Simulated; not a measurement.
# F6AgSn, a composed functional: a self-consistent calculation at fixed positions

Program: an electronic-structure code (development build), plane waves with its own PAW datasets. The cell matches entry 1509332 of the Crystallography Open Database, at 1.002 times its volume per atom.

## Input

Lengths are in Å, energies in eV and positions fractional. Keys for the starting density, mixing and convergence are left out.

```yaml
crystal:
  lattice:
    - [5.208024, 0.0, 0.0]
    - [-2.531006, 4.60768, 0.0]
    - [0.068863, -2.747873, 4.920662]
  atoms:
    - { symbol: F, position: [0.2508, 0.8537, 0.7367] }
    - { symbol: F, position: [0.7492, 0.1463, 0.2633] }
    - { symbol: F, position: [0.5758, 0.4399, 0.7232] }
    - { symbol: F, position: [0.4242, 0.5601, 0.2768] }
    - { symbol: F, position: [0.8644, 0.1243, 0.7376] }
    - { symbol: F, position: [0.1356, 0.8757, 0.2624] }
    - { symbol: Ag, position: [0.0, 0.0, 0.0] }
    - { symbol: Sn, position: [0.5, 0.0, 0.5] }
kpoints:
  mp_grid: { grid: [4, 5, 4], shift: [0.5, 0.5, 0.5] }
magnetization:
  spin_polarized: false
scf:
  occupations: { method: cold, width: 0.0179 }
  lower_state_search: "off"
hamiltonian:
  pseudopotentials: { kind: paw }
  xc: { exchange: r2scan, correlation: pbesol }
basis:
  ecutwfc: 500
```

## Result

- Free energy: -18527.8884 eV per cell, -2315.9860 eV per atom (its zero depends on the PAW datasets)
- Energy extrapolated to zero smearing: -18527.8888 eV per cell
- Valence electrons: 75
- k-points at the start of the run: 40
- Spin: not polarised

Electrons near each atom are the smooth valence density's integral over a sphere (radii in Å: F 0.96, Ag 1.40, Sn 1.40). The spheres may overlap, only waves up to 11 Å⁻¹ are summed, and the values aren't ionic charges.

| Atom | Electrons |
|---|---|
| F 1 | 6.77 |
| F 2 | 6.77 |
| F 3 | 6.78 |
| F 4 | 6.78 |
| F 5 | 6.77 |
| F 6 | 6.77 |
| Ag 7 | 17.88 |
| Sn 8 | 12.92 |

Long-wave Fourier components of the smooth valence density, as its integral over the cell times exp(-iG·r), in electrons:

| h k l | d, Å | Re | Im |
|---|---|---|---|
| 0 0 1 | 4.921 | 0.90 | 0.00 |
| 1 0 0 | 4.421 | 2.05 | 0.00 |
| 1 -1 0 | 4.322 | 2.61 | 0.00 |
| 0 1 -1 | 4.310 | 2.26 | 0.00 |
| 0 1 0 | 4.023 | 28.9 | 0.00 |
| 1 -1 1 | 3.823 | 27.5 | 0.00 |
| 1 0 -1 | 3.790 | 27.3 | 0.00 |
| 1 0 1 | 2.945 | 19.0 | 0.00 |
| 1 -1 -1 | 2.872 | 15.6 | 0.00 |
| 0 1 -2 | 2.790 | 16.1 | 0.00 |
| 1 1 -1 | 2.658 | 9.04 | 0.00 |
| 1 -2 1 | 2.625 | 1.60 | 0.00 |
| 2 -1 0 | 2.603 | 2.02 | 0.00 |
| 0 1 1 | 2.562 | 7.32 | 0.00 |

This state isn't known to be the ground state.
